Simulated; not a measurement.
# F8Au2C2, r2SCAN: a self-consistent calculation at fixed positions

Program: an electronic-structure code (development build), plane waves with its own PAW datasets. The cell is a known structure type with other elements put in, then strained and with its atoms displaced. It was generated, and needn't be a real material.

## Input

Lengths are in Å, energies in eV and positions fractional. Keys for the starting density, mixing and convergence are left out.

```yaml
crystal:
  lattice:
    - [4.819093, 0.060564, 0.03325]
    - [1.128555, 5.731467, 0.004396]
    - [0.338523, 1.351778, 6.712556]
  atoms:
    - { symbol: F, position: [0.422392, 0.24034, 0.365383] }
    - { symbol: F, position: [0.532972, 0.742206, 0.658761] }
    - { symbol: F, position: [0.00879, 0.018595, 0.682547] }
    - { symbol: F, position: [0.926921, 0.960513, 0.321093] }
    - { symbol: F, position: [0.214091, 0.553329, 0.636093] }
    - { symbol: F, position: [0.828765, 0.477138, 0.322117] }
    - { symbol: Au, position: [0.013321, 0.008709, 0.002746] }
    - { symbol: Au, position: [0.47516, 0.506479, 0.48944] }
    - { symbol: F, position: [0.730652, 0.289902, 0.007473] }
    - { symbol: F, position: [0.30238, 0.699315, 0.025344] }
    - { symbol: C, position: [0.791094, 0.265678, 0.21982] }
    - { symbol: C, position: [0.300497, 0.767366, 0.759718] }
kpoints:
  mp_grid: { grid: [4, 3, 3], shift: [0.5, 0.5, 0.0] }
magnetization:
  spin_polarized: false
scf:
  occupations: { method: fermi_dirac }
  lower_state_search: "off"
hamiltonian:
  pseudopotentials: { kind: paw }
  xc: r2scan
basis:
  ecutwfc: 500
```

## Result

- Free energy: -33279.8222 eV per cell, -2773.3185 eV per atom (its zero depends on the PAW datasets)
- Energy extrapolated to zero smearing: -33279.6509 eV per cell
- Valence electrons: 102
- k-points at the start of the run: 18
- Spin: not polarised

Electrons near each atom are the smooth valence density's integral over a sphere (radii in Å: F 0.96, Au 1.40, C 1.06). The spheres may overlap, only waves up to 11 Å⁻¹ are summed, and the values aren't ionic charges.

| Atom | Electrons |
|---|---|
| F 1 | 6.67 |
| F 2 | 6.96 |
| F 3 | 6.64 |
| F 4 | 6.66 |
| F 5 | 7.20 |
| F 6 | 6.76 |
| Au 7 | 18.03 |
| Au 8 | 19.34 |
| F 9 | 6.84 |
| F 10 | 6.70 |
| C 11 | 3.64 |
| C 12 | 4.25 |

Long-wave Fourier components of the smooth valence density, as its integral over the cell times exp(-iG·r), in electrons:

| h k l | d, Å | Re | Im |
|---|---|---|---|
| 0 0 1 | 6.711 | -6.86 | -3.16 |
| 0 1 0 | 5.606 | -3.02 | 1.68 |
| 0 1 1 | 4.789 | 12.9 | 0.18 |
| 1 0 0 | 4.716 | 2.19 | -3.35 |
| 1 1 0 | 4.022 | 50.2 | -0.46 |
| 0 1 -1 | 3.939 | 39.9 | -4.39 |
| 1 0 1 | 3.891 | 37.4 | 1.04 |
| 1 0 -1 | 3.827 | 11.8 | 5.17 |
| 1 1 1 | 3.715 | 14.7 | -4.53 |
| 0 0 2 | 3.355 | 17.3 | -1.93 |
| 1 -1 0 | 3.301 | 19.6 | 6.31 |
| 1 1 -1 | 3.235 | 6.72 | -9.68 |
| 0 1 2 | 3.166 | 5.47 | -2.08 |
| 1 -1 -1 | 3.091 | 1.07 | -2.66 |

This state isn't known to be the ground state.
